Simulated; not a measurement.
# CuCl2Ca2O2, r2SCAN +U: a self-consistent calculation at fixed positions

Program: an electronic-structure code (development build), plane waves with its own PAW datasets. The cell is strained, with displaced atoms. It was generated, and needn't be a real material.

## Input

Lengths are in Å, energies in eV and positions fractional. Keys for the starting density, mixing and convergence are left out.

```yaml
crystal:
  lattice:
    - [0.007183, 3.954876, -0.033388]
    - [3.959194, 0.007183, 0.020387]
    - [1.943573, 2.045906, -7.660718]
  atoms:
    - { symbol: Cu, position: [0.424964, 0.568036, 0.978023], spin: 1.0 }
    - { symbol: Cl, position: [0.307001, 0.356619, 0.382713], spin: 0.0 }
    - { symbol: Cl, position: [0.697959, 0.722693, 0.615443], spin: 0.0 }
    - { symbol: Ca, position: [0.105199, 0.068717, 0.799162], spin: 0.0 }
    - { symbol: Ca, position: [0.908304, 0.909651, 0.248257], spin: 0.0 }
    - { symbol: O, position: [0.481075, 0.991441, 0.032488], spin: 0.0 }
    - { symbol: O, position: [0.964194, 0.555395, 0.980223], spin: 0.0 }
kpoints:
  mp_grid: { grid: [5, 5, 3], shift: [0.0, 0.0, 0.5] }
magnetization:
  spin_polarized: true
scf:
  occupations: { method: fermi_dirac }
hamiltonian:
  pseudopotentials: { kind: paw }
  xc: r2scan
  hubbard:
    projectors: all-electron-ortho-atomic
    sites:
      - { species: Cu, l: d, u_eff: 1.24 }
      - { species: O, l: p, u_eff: 3.71 }
basis:
  ecutwfc: 500
```

## Result

- Free energy: -13586.0862 eV per cell, -1940.8695 eV per atom (its zero depends on the PAW datasets)
- Energy extrapolated to zero smearing: -13586.0841 eV per cell
- Valence electrons: 65
- k-points at the start of the run: 38
- Spin: collinear
- Total spin moment of the cell: about 1.0 μB

Electrons near each atom are the smooth valence density's integral over a sphere (radii in Å: Cu 1.40, Cl 1.28, Ca 1.40, O 0.95). The spheres may overlap, only waves up to 11 Å⁻¹ are summed, and the values aren't ionic charges. The spin moments are the program's own, from other spheres that don't overlap.

| Atom | Electrons | Spin moment, μB |
|---|---|---|
| Cu 1 | 19.05 | 0.64 |
| Cl 2 | 6.27 | 0.00 |
| Cl 3 | 6.27 | 0.00 |
| Ca 4 | 8.47 | 0.00 |
| Ca 5 | 8.33 | 0.00 |
| O 6 | 5.70 | 0.20 |
| O 7 | 5.77 | 0.13 |

Long-wave Fourier components of the smooth valence density, as the integral over the cell of the density times exp(-iG·r), in electrons:

| h k l | d, Å | Re | Im |
|---|---|---|---|
| 0 0 1 | 7.653 | 22.8 | 1.54 |
| 1 0 1 | 3.845 | -7.60 | -8.53 |
| 0 1 0 | 3.842 | -6.09 | 10.4 |
| 0 0 2 | 3.826 | 14.0 | 7.24 |
| 0 1 1 | 3.823 | -9.72 | 4.92 |
| 1 0 0 | 3.813 | -6.46 | -7.09 |
| 1 0 2 | 3.151 | -10.7 | -4.17 |
| 0 1 -1 | 3.144 | -9.06 | 8.69 |
| 0 1 2 | 3.112 | -16.1 | 1.26 |
| 1 0 -1 | 3.100 | -12.1 | -6.56 |
| 1 1 1 | 2.803 | 21.2 | -0.20 |
| 1 -1 0 | 2.793 | 17.2 | 8.62 |
| 1 -1 1 | 2.640 | -1.67 | 7.93 |
| 1 1 2 | 2.636 | -0.83 | 6.21 |

This state isn't known to be the ground state.
